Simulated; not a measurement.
# Li2GeTeO6, r2SCAN: a self-consistent calculation at fixed positions

Program: an electronic-structure code (development build), plane waves with its own PAW datasets. The cell is strained, with displaced atoms. It was generated, and needn't be a real material.

## Input

Lengths are in Å, energies in eV and positions fractional. Keys for the starting density, mixing and convergence are left out.

```yaml
crystal:
  lattice:
    - [2.535977, 4.292798, -0.052068]
    - [-2.614553, 4.338164, -0.035827]
    - [0.010659, -2.925522, 4.791585]
  atoms:
    - { symbol: Li, position: [0.340626, 0.264618, 0.917905] }
    - { symbol: Li, position: [0.067504, 0.055703, 0.122099] }
    - { symbol: Ge, position: [0.477835, 0.496767, 0.523391] }
    - { symbol: Te, position: [0.853248, 0.807464, 0.461344] }
    - { symbol: O, position: [0.883829, 0.574011, 0.67344] }
    - { symbol: O, position: [0.241129, 0.849632, 0.738942] }
    - { symbol: O, position: [0.624258, 0.277499, 0.767072] }
    - { symbol: O, position: [0.1383, 0.441243, 0.310314] }
    - { symbol: O, position: [0.733002, 0.085187, 0.282792] }
    - { symbol: O, position: [0.474126, 0.742873, 0.295916] }
kpoints:
  mp_grid: { grid: [4, 4, 4], shift: [0.5, 0.0, 0.0] }
magnetization:
  spin_polarized: false
scf:
  occupations: { method: fermi_dirac }
  lower_state_search: "off"
hamiltonian:
  pseudopotentials: { kind: paw }
  xc: r2scan
basis:
  ecutwfc: 500
```

## Result

- Free energy: -15118.2570 eV per cell, -1511.8257 eV per atom (its zero depends on the PAW datasets)
- Energy extrapolated to zero smearing: -15118.2570 eV per cell
- Valence electrons: 72
- k-points at the start of the run: 32
- Spin: not polarised

Electrons near each atom are the smooth valence density's integral over a sphere (radii in Å: Li 1.40, Ge 1.40, Te 1.40, O 0.95). The spheres may overlap, only waves up to 11 Å⁻¹ are summed, and the values aren't ionic charges.

| Atom | Electrons |
|---|---|
| Li 1 | 2.94 |
| Li 2 | 3.25 |
| Ge 3 | 14.95 |
| Te 4 | 15.78 |
| O 5 | 5.78 |
| O 6 | 5.87 |
| O 7 | 5.72 |
| O 8 | 6.08 |
| O 9 | 5.85 |
| O 10 | 5.86 |

Long-wave Fourier components of the smooth valence density, as its integral over the cell times exp(-iG·r), in electrons:

| h k l | d, Å | Re | Im |
|---|---|---|---|
| 0 0 1 | 4.761 | -26.5 | -1.43 |
| 0 1 0 | 4.249 | -8.28 | 9.68 |
| 1 0 0 | 4.175 | -5.12 | 7.18 |
| 1 1 -1 | 4.154 | -5.07 | -16.6 |
| 0 1 -1 | 3.790 | 8.18 | -8.35 |
| 1 0 -1 | 3.766 | 1.04 | -6.56 |
| 1 1 0 | 3.660 | 6.70 | 11.2 |
| 0 1 1 | 2.780 | 11.4 | -16.0 |
| 1 1 -2 | 2.779 | 7.25 | 12.2 |
| 1 0 1 | 2.748 | 3.86 | -9.42 |
| 1 -1 0 | 2.575 | 8.30 | -0.61 |
| 1 2 -1 | 2.531 | 8.51 | 3.43 |
| 2 1 -1 | 2.492 | 6.20 | 1.16 |
| 1 0 -2 | 2.412 | -0.92 | 3.52 |

This state isn't known to be the ground state.
